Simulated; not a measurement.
# CaO, r2SCAN: a self-consistent calculation at fixed positions

Program: an electronic-structure code (development build), plane waves with its own PAW datasets. The cell matches entry 9006705 of the Crystallography Open Database, at 0.973 times its volume per atom.

## Input

Lengths are in Å, energies in eV and positions fractional. Keys for the starting density, mixing and convergence are left out.

```yaml
crystal:
  lattice:
    - [0.0, 2.42471666, 2.42471666]
    - [2.42471666, 0.0, 2.42471666]
    - [2.42471666, 2.42471666, 0.0]
  atoms:
    - { symbol: Ca, position: [0.0, 0.0, 0.0] }
    - { symbol: O, position: [0.5, 0.5, 0.5] }
kpoints:
  mp_grid: { grid: [6, 6, 6], shift: [0.0, 0.0, 0.0] }
magnetization:
  spin_polarized: false
scf:
  occupations: { method: fermi_dirac }
  lower_state_search: "off"
hamiltonian:
  pseudopotentials: { kind: paw }
  xc: r2scan
basis:
  ecutwfc: 500
```

## Result

- Free energy: -2394.0828 eV per cell, -1197.0414 eV per atom (its zero depends on the PAW datasets)
- Energy extrapolated to zero smearing: -2394.0828 eV per cell
- Valence electrons: 16
- k-points at the start of the run: 16
- Spin: not polarised

Electrons near each atom are the smooth valence density's integral over a sphere (radii in Å: Ca 1.40, O 0.95). The spheres may overlap, only waves up to 11 Å⁻¹ are summed, and the values aren't ionic charges.

| Atom | Electrons |
|---|---|
| Ca 1 | 8.59 |
| O 2 | 5.69 |

Long-wave Fourier components of the smooth valence density, as its integral over the cell times exp(-iG·r), in electrons:

| h k l | d, Å | Re | Im |
|---|---|---|---|
| 0 0 1 | 2.800 | 0.93 | 0.00 |
| 0 1 0 | 2.800 | 0.93 | 0.00 |
| 1 0 0 | 2.800 | 0.93 | 0.00 |
| 1 1 1 | 2.800 | 0.93 | 0.00 |
| 0 1 1 | 2.425 | 8.50 | 0.00 |
| 1 0 1 | 2.425 | 8.50 | 0.00 |
| 1 1 0 | 2.425 | 8.50 | 0.00 |
| 0 1 -1 | 1.714 | 5.02 | 0.00 |
| 1 0 -1 | 1.714 | 5.02 | 0.00 |
| 1 1 2 | 1.714 | 5.02 | 0.00 |
| 1 2 1 | 1.714 | 5.02 | 0.00 |
| 1 -1 0 | 1.714 | 5.02 | 0.00 |
| 2 1 1 | 1.714 | 5.02 | 0.00 |
| 0 1 2 | 1.462 | 0.23 | 0.00 |

This state isn't known to be the ground state.
